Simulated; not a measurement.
# La6, PBE: a self-consistent calculation at fixed positions

Program: an electronic-structure code (development build), plane waves with its own PAW datasets. The cell is a slab in vacuum. It was generated, and needn't be a real material.

## Input

Lengths are in Å, energies in eV and positions fractional. Keys for the starting density, mixing and convergence are left out.

```yaml
crystal:
  lattice:
    - [6.192453, 0.0, 0.0]
    - [-0.018268, -6.700273, 0.0]
    - [0.0, 0.0, 13.94087]
  atoms:
    - { symbol: La, position: [0.27142, 0.447987, 0.063804] }
    - { symbol: La, position: [0.273326, 0.890402, 0.200664] }
    - { symbol: La, position: [0.222847, 0.403977, 0.35737] }
    - { symbol: La, position: [0.789307, 0.121763, 0.046641] }
    - { symbol: La, position: [0.762602, 0.560289, 0.207827] }
    - { symbol: La, position: [0.765146, 0.081148, 0.334142] }
kpoints:
  mp_grid: { grid: [3, 3, 1], shift: [0.0, 0.5, 0.0] }
magnetization:
  spin_polarized: false
scf:
  occupations: { method: fermi_dirac }
  lower_state_search: "off"
hamiltonian:
  pseudopotentials: { kind: paw }
  xc: pbe
basis:
  ecutwfc: 420
```

## Result

- Free energy: -37495.8424 eV per cell, -6249.3071 eV per atom (its zero depends on the PAW datasets)
- Energy extrapolated to zero smearing: -37495.6054 eV per cell
- Valence electrons: 66
- k-points at the start of the run: 5
- Spin: not polarised

Electrons near each atom are the smooth valence density's integral over a sphere (radii in Å: La 1.40). The spheres may overlap, only waves up to 11 Å⁻¹ are summed, and the values aren't ionic charges.

| Atom | Electrons |
|---|---|
| La 1 | 8.19 |
| La 2 | 8.18 |
| La 3 | 8.16 |
| La 4 | 8.14 |
| La 5 | 8.21 |
| La 6 | 8.18 |

Long-wave Fourier components of the smooth valence density, as its integral over the cell times exp(-iG·r), in electrons:

| h k l | d, Å | Re | Im |
|---|---|---|---|
| 0 0 1 | 13.941 | 13.7 | -44.3 |
| 0 0 2 | 6.970 | -7.98 | -4.79 |
| 0 1 0 | 6.700 | -2.92 | -9.10 |
| 1 0 0 | 6.192 | 2.56 | -0.03 |
| 0 1 1 | 6.039 | -2.93 | 1.22 |
| 0 1 -1 | 6.039 | 0.96 | -2.39 |
| 1 0 1 | 5.659 | -0.47 | -0.77 |
| 1 0 -1 | 5.659 | -0.58 | 2.02 |
| 0 1 2 | 4.830 | 5.53 | -6.94 |
| 0 1 -2 | 4.830 | -7.28 | -10.7 |
| 0 0 3 | 4.647 | 9.50 | -5.93 |
| 1 0 2 | 4.629 | -0.52 | 0.33 |
| 1 0 -2 | 4.629 | 1.43 | -3.12 |
| 1 -1 0 | 4.554 | -3.20 | 12.6 |

This state isn't known to be the ground state.
